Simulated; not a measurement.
# SbRh, r2SCAN: a self-consistent calculation at fixed positions

Program: an electronic-structure code (development build), plane waves with its own PAW datasets. The cell is a known structure type with other elements put in, at an estimated volume. It was generated, and needn't be a real material.

## Input

Lengths are in Å, energies in eV and positions fractional. Keys for the starting density, mixing and convergence are left out.

```yaml
crystal:
  lattice:
    - [0.0, 2.76679, 2.76679]
    - [2.76679, 0.0, 2.76679]
    - [2.76679, 2.76679, 0.0]
  atoms:
    - { symbol: Sb, position: [0.0, 0.0, 0.0] }
    - { symbol: Rh, position: [0.5, 0.5, 0.5] }
kpoints:
  mp_grid: { grid: [6, 6, 6], shift: [0.0, 0.0, 0.0] }
magnetization:
  spin_polarized: false
scf:
  occupations: { method: fermi_dirac, width: 0.0229 }
  lower_state_search: "off"
hamiltonian:
  pseudopotentials: { kind: paw }
  xc: r2scan
basis:
  ecutwfc: 500
```

## Result

- Free energy: -12914.5495 eV per cell, -6457.2747 eV per atom (its zero depends on the PAW datasets)
- Energy extrapolated to zero smearing: -12914.5481 eV per cell
- Valence electrons: 32
- k-points at the start of the run: 16
- Spin: not polarised

Electrons near each atom are the smooth valence density's integral over a sphere (radii in Å: Sb 1.40, Rh 1.40). The spheres may overlap, only waves up to 11 Å⁻¹ are summed, and the values aren't ionic charges.

| Atom | Electrons |
|---|---|
| Sb 1 | 13.09 |
| Rh 2 | 16.24 |

Long-wave Fourier components of the smooth valence density, as its integral over the cell times exp(-iG·r), in electrons:

| h k l | d, Å | Re | Im |
|---|---|---|---|
| 0 0 1 | 3.195 | -2.02 | 0.00 |
| 0 1 0 | 3.195 | -2.02 | 0.00 |
| 1 0 0 | 3.195 | -2.02 | 0.00 |
| 1 1 1 | 3.195 | -2.02 | 0.00 |
| 0 1 1 | 2.767 | 18.2 | 0.00 |
| 1 0 1 | 2.767 | 18.2 | 0.00 |
| 1 1 0 | 2.767 | 18.2 | 0.00 |
| 0 1 -1 | 1.956 | 12.2 | 0.00 |
| 1 0 -1 | 1.956 | 12.2 | 0.00 |
| 1 1 2 | 1.956 | 12.2 | 0.00 |
| 1 -1 0 | 1.956 | 12.2 | 0.00 |
| 1 2 1 | 1.956 | 12.2 | 0.00 |
| 2 1 1 | 1.956 | 12.2 | 0.00 |
| 0 1 2 | 1.668 | -0.18 | 0.00 |

This state isn't known to be the ground state.
